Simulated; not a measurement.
# HgS4Cd, revPBE: a self-consistent calculation at fixed positions

Program: an electronic-structure code (development build), plane waves with its own PAW datasets. The cell is strained, with displaced atoms. It was generated, and needn't be a real material.

## Input

Lengths are in Å, energies in eV and positions fractional. Keys for the starting density, mixing and convergence are left out.

```yaml
crystal:
  lattice:
    - [-0.026314, -0.017374, 4.367955]
    - [5.696216, -5.789822, 2.172127]
    - [5.659009, 5.726301, -2.241892]
  atoms:
    - { symbol: Hg, position: [0.903864, 0.997998, 0.977317] }
    - { symbol: S, position: [0.447109, 0.038342, 0.29226] }
    - { symbol: S, position: [0.516312, 0.327013, 0.983501] }
    - { symbol: S, position: [0.113362, 0.981328, 0.744299] }
    - { symbol: S, position: [0.843464, 0.705141, 0.030678] }
    - { symbol: Cd, position: [0.755175, 0.525963, 0.488035] }
kpoints:
  mp_grid: { grid: [5, 3, 3], shift: [0.5, 0.5, 0.5] }
magnetization:
  spin_polarized: false
scf:
  occupations: { method: fermi_dirac, width: 0.0369 }
  lower_state_search: "off"
hamiltonian:
  pseudopotentials: { kind: paw }
  xc: revpbe
basis:
  ecutwfc: 420
```

## Result

- Free energy: -25693.8332 eV per cell, -4282.3055 eV per atom (its zero depends on the PAW datasets)
- Energy extrapolated to zero smearing: -25693.7815 eV per cell
- Valence electrons: 64
- k-points at the start of the run: 23
- Spin: not polarised

Electrons near each atom are the smooth valence density's integral over a sphere (radii in Å: Hg 1.40, S 1.32, Cd 1.40). The spheres may overlap, only waves up to 11 Å⁻¹ are summed, and the values aren't ionic charges.

| Atom | Electrons |
|---|---|
| Hg 1 | 18.47 |
| S 2 | 4.78 |
| S 3 | 4.78 |
| S 4 | 5.00 |
| S 5 | 4.83 |
| Cd 6 | 18.46 |

Long-wave Fourier components of the smooth valence density, as its integral over the cell times exp(-iG·r), in electrons:

| h k l | d, Å | Re | Im |
|---|---|---|---|
| 0 1 0 | 8.124 | 6.70 | 3.00 |
| 0 0 1 | 8.034 | 8.75 | 0.93 |
| 0 1 -1 | 5.749 | 29.5 | -6.09 |
| 0 1 1 | 5.677 | 29.1 | 1.99 |
| 1 1 -1 | 4.094 | 15.4 | 18.8 |
| 1 0 -1 | 4.093 | 9.18 | -10.6 |
| 1 0 0 | 4.072 | 10.6 | 24.1 |
| 0 2 0 | 4.062 | 31.6 | -4.43 |
| 1 1 0 | 4.060 | 7.17 | -4.90 |
| 0 0 2 | 4.017 | 29.9 | 7.60 |
| 0 2 -1 | 3.644 | -2.39 | 4.83 |
| 0 1 -2 | 3.619 | -11.2 | -0.28 |
| 0 2 1 | 3.607 | -8.86 | 8.19 |
| 0 1 2 | 3.583 | -7.55 | 6.15 |

This state isn't known to be the ground state.
